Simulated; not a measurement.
# OsHf, a composed functional: a self-consistent calculation at fixed positions

Program: an electronic-structure code (development build), plane waves with its own PAW datasets. The cell matches entry 1523505 of the Crystallography Open Database, at 0.997 times its volume per atom.

## Input

Lengths are in Å, energies in eV and positions fractional. Keys for the starting density, mixing and convergence are left out.

```yaml
crystal:
  lattice:
    - [3.235213, 0.0, 0.0]
    - [0.0, 3.235213, 0.0]
    - [0.0, 0.0, 3.235213]
  atoms:
    - { symbol: Os, position: [0.5, 0.5, 0.5] }
    - { symbol: Hf, position: [0.0, 0.0, 0.0] }
kpoints:
  mp_grid: { grid: [4, 4, 4], shift: [0, 0, 0] }
magnetization:
  spin_polarized: false
scf:
  occupations: { method: fermi_dirac }
hamiltonian:
  pseudopotentials: { kind: paw }
  xc:
    exchange: pbe
    correlation: pbe
    exx: { coeff: 0.237, omega: 0.275 }
basis:
  ecutwfc: 420
```

## Result

The hybrid ran on the mesh above. Its free energy and density were then corrected to a 6×6×6 mesh, by adding the change that a PBE run showed between the two meshes.

- Free energy: -27109.0841 eV per cell, -13554.5421 eV per atom (its zero depends on the PAW datasets)
- Valence electrons: 42
- k-points at the start of the run: 10
- Spin: not polarised

Electrons near each atom are the smooth valence density's integral over a sphere (radii in Å: Os 1.40, Hf 1.40). The spheres may overlap, only waves up to 11 Å⁻¹ are summed, and the values aren't ionic charges.

| Atom | Electrons |
|---|---|
| Os 1 | 14.99 |
| Hf 2 | 24.18 |

Long-wave Fourier components of the smooth valence density, as its integral over the cell times exp(-iG·r), in electrons:

| h k l | d, Å | Re | Im |
|---|---|---|---|
| 0 0 1 | 3.235 | 8.42 | 0.00 |
| 0 1 0 | 3.235 | 8.42 | 0.00 |
| 1 0 0 | 3.235 | 8.42 | 0.00 |
| 0 1 1 | 2.288 | 20.3 | 0.00 |
| 0 1 -1 | 2.288 | 20.3 | 0.00 |
| 1 0 1 | 2.288 | 20.3 | 0.00 |
| 1 0 -1 | 2.288 | 20.3 | 0.00 |
| 1 1 0 | 2.288 | 20.3 | 0.00 |
| 1 -1 0 | 2.288 | 20.3 | 0.00 |
| 1 1 1 | 1.868 | 6.80 | 0.00 |
| 1 1 -1 | 1.868 | 6.80 | 0.00 |
| 1 -1 1 | 1.868 | 6.80 | 0.00 |
| 1 -1 -1 | 1.868 | 6.80 | 0.00 |
| 0 0 2 | 1.618 | 12.1 | 0.00 |

This state isn't known to be the ground state.
